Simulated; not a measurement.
# Os4Lu2Si4, r2SCAN: a self-consistent calculation at fixed positions

Program: an electronic-structure code (development build), plane waves with its own PAW datasets. The cell is strained, with displaced atoms. It was generated, and needn't be a real material.

## Input

Lengths are in Å, energies in eV and positions fractional. Keys for the starting density, mixing and convergence are left out.

```yaml
crystal:
  lattice:
    - [-2.146178, 6.419901, 4.960012]
    - [4.127864, -0.073444, 0.02403]
    - [1.99929, 1.99719, -4.838899]
  atoms:
    - { symbol: Os, position: [0.393662, 0.274509, 0.82065] }
    - { symbol: Os, position: [0.85671, 0.266712, 0.374712] }
    - { symbol: Os, position: [0.130174, 0.748507, 0.63943] }
    - { symbol: Os, position: [0.633653, 0.796584, 0.182651] }
    - { symbol: Lu, position: [0.020369, 0.074864, 0.96909] }
    - { symbol: Lu, position: [0.508017, 0.059412, 0.467437] }
    - { symbol: Si, position: [0.157865, 0.382425, 0.410593] }
    - { symbol: Si, position: [0.702912, 0.363171, 0.008677] }
    - { symbol: Si, position: [0.338479, 0.607818, 0.094353] }
    - { symbol: Si, position: [0.843882, 0.730907, 0.58601] }
kpoints:
  mp_grid: { grid: [3, 5, 4], shift: [0.0, 0.0, 0.0] }
magnetization:
  spin_polarized: false
scf:
  occupations: { method: fermi_dirac }
  lower_state_search: "off"
hamiltonian:
  pseudopotentials: { kind: paw }
  xc: r2scan
basis:
  ecutwfc: 500
```

## Result

- Free energy: -77636.7250 eV per cell, -7763.6725 eV per atom (its zero depends on the PAW datasets)
- Energy extrapolated to zero smearing: -77636.6515 eV per cell
- Valence electrons: 130
- k-points at the start of the run: 31
- Spin: not polarised

Electrons near each atom are the smooth valence density's integral over a sphere (radii in Å: Os 1.40, Lu 1.40, Si 1.40). The spheres may overlap, only waves up to 11 Å⁻¹ are summed, and the values aren't ionic charges.

| Atom | Electrons |
|---|---|
| Os 1 | 14.91 |
| Os 2 | 15.69 |
| Os 3 | 15.13 |
| Os 4 | 15.40 |
| Lu 5 | 22.85 |
| Lu 6 | 22.90 |
| Si 7 | 3.94 |
| Si 8 | 4.82 |
| Si 9 | 3.78 |
| Si 10 | 4.48 |

Long-wave Fourier components of the smooth valence density, as its integral over the cell times exp(-iG·r), in electrons:

| h k l | d, Å | Re | Im |
|---|---|---|---|
| 1 0 0 | 7.807 | -1.40 | 1.16 |
| 0 0 1 | 5.075 | -6.28 | -1.16 |
| 1 0 -1 | 4.879 | -9.77 | -12.6 |
| 2 0 0 | 3.904 | 32.6 | -6.81 |
| 1 0 1 | 3.822 | 42.9 | 4.62 |
| 0 1 0 | 3.817 | 31.3 | -15.8 |
| 1 -1 -1 | 3.783 | 25.3 | 2.61 |
| 1 -1 0 | 3.688 | -3.30 | 1.57 |
| 2 0 -1 | 3.581 | 5.23 | -7.81 |
| 0 1 1 | 3.576 | 2.15 | -4.82 |
| 2 -1 -1 | 3.256 | 10.5 | 0.62 |
| 1 1 0 | 3.218 | -1.13 | 2.44 |
| 2 -1 0 | 2.999 | 1.43 | 4.95 |
| 1 1 1 | 2.894 | 2.01 | -5.57 |

This state isn't known to be the ground state.
